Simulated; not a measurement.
# Na4B2Si2O8, PBE: a self-consistent calculation at fixed positions

Program: an electronic-structure code (development build), plane waves with its own PAW datasets. The cell is a slab in vacuum. It was generated, and needn't be a real material.

## Input

Lengths are in Å, energies in eV and positions fractional. Keys for the starting density, mixing and convergence are left out.

```yaml
crystal:
  lattice:
    - [7.563673, 0.0, 0.0]
    - [-0.074816, 6.884584, 0.0]
    - [0.0, 0.0, 14.780458]
  atoms:
    - { symbol: Na, position: [0.424465, 0.754714, 0.066602] }
    - { symbol: Na, position: [0.871695, 0.22825, 0.084273] }
    - { symbol: Na, position: [0.168438, 0.501411, 0.176554] }
    - { symbol: Na, position: [0.607841, 0.011235, 0.203739] }
    - { symbol: B, position: [0.167441, 0.012796, 0.182182] }
    - { symbol: B, position: [0.608508, 0.52909, 0.208515] }
    - { symbol: Si, position: [0.429968, 0.243018, 0.048454] }
    - { symbol: Si, position: [0.866357, 0.72589, 0.081095] }
    - { symbol: O, position: [0.688038, 0.73591, 0.144492] }
    - { symbol: O, position: [0.025631, 0.236217, 0.209723] }
    - { symbol: O, position: [0.901784, 0.556818, 0.034978] }
    - { symbol: O, position: [0.307611, 0.057935, 0.07689] }
    - { symbol: O, position: [0.847419, 0.929371, 0.0278] }
    - { symbol: O, position: [0.305431, 0.441472, 0.042276] }
    - { symbol: O, position: [0.562341, 0.29621, 0.122235] }
    - { symbol: O, position: [0.001909, 0.797799, 0.153186] }
kpoints:
  mp_grid: { grid: [3, 3, 1], shift: [0.0, 0.0, 0.0] }
magnetization:
  spin_polarized: false
scf:
  occupations: { method: fermi_dirac }
  lower_state_search: "off"
hamiltonian:
  pseudopotentials: { kind: paw }
  xc: pbe
basis:
  ecutwfc: 420
```

## Result

- Free energy: -12062.5209 eV per cell, -753.9076 eV per atom (its zero depends on the PAW datasets)
- Energy extrapolated to zero smearing: -12062.3783 eV per cell
- Valence electrons: 98
- k-points at the start of the run: 5
- Spin: not polarised

Electrons near each atom are the smooth valence density's integral over a sphere (radii in Å: Na 1.40, B 1.15, Si 1.40, O 0.95). The spheres may overlap, only waves up to 11 Å⁻¹ are summed, and the values aren't ionic charges.

| Atom | Electrons |
|---|---|
| Na 1 | 8.34 |
| Na 2 | 8.43 |
| Na 3 | 8.39 |
| Na 4 | 8.29 |
| B 5 | 2.05 |
| B 6 | 2.07 |
| Si 7 | 6.39 |
| Si 8 | 9.04 |
| O 9 | 5.78 |
| O 10 | 5.42 |
| O 11 | 5.95 |
| O 12 | 5.73 |
| O 13 | 5.68 |
| O 14 | 5.67 |
| O 15 | 5.82 |
| O 16 | 5.76 |

Long-wave Fourier components of the smooth valence density, as its integral over the cell times exp(-iG·r), in electrons:

| h k l | d, Å | Re | Im |
|---|---|---|---|
| 0 0 1 | 14.780 | 66.5 | -58.7 |
| 1 0 0 | 7.563 | 3.13 | 4.45 |
| 0 0 2 | 7.390 | 8.91 | -64.0 |
| 0 1 0 | 6.885 | 0.57 | 0.03 |
| 1 0 1 | 6.733 | 4.06 | 0.89 |
| 1 0 -1 | 6.733 | -1.21 | 4.67 |
| 0 1 1 | 6.241 | -2.81 | 0.12 |
| 0 1 -1 | 6.241 | 0.52 | 3.93 |
| 1 0 2 | 5.286 | 1.10 | -0.41 |
| 1 0 -2 | 5.286 | -3.68 | 0.31 |
| 1 -1 0 | 5.119 | -0.18 | 10.6 |
| 1 1 0 | 5.064 | -8.91 | 7.37 |
| 0 1 2 | 5.037 | -2.63 | 3.37 |
| 0 1 -2 | 5.037 | -4.11 | 4.06 |

This state isn't known to be the ground state.
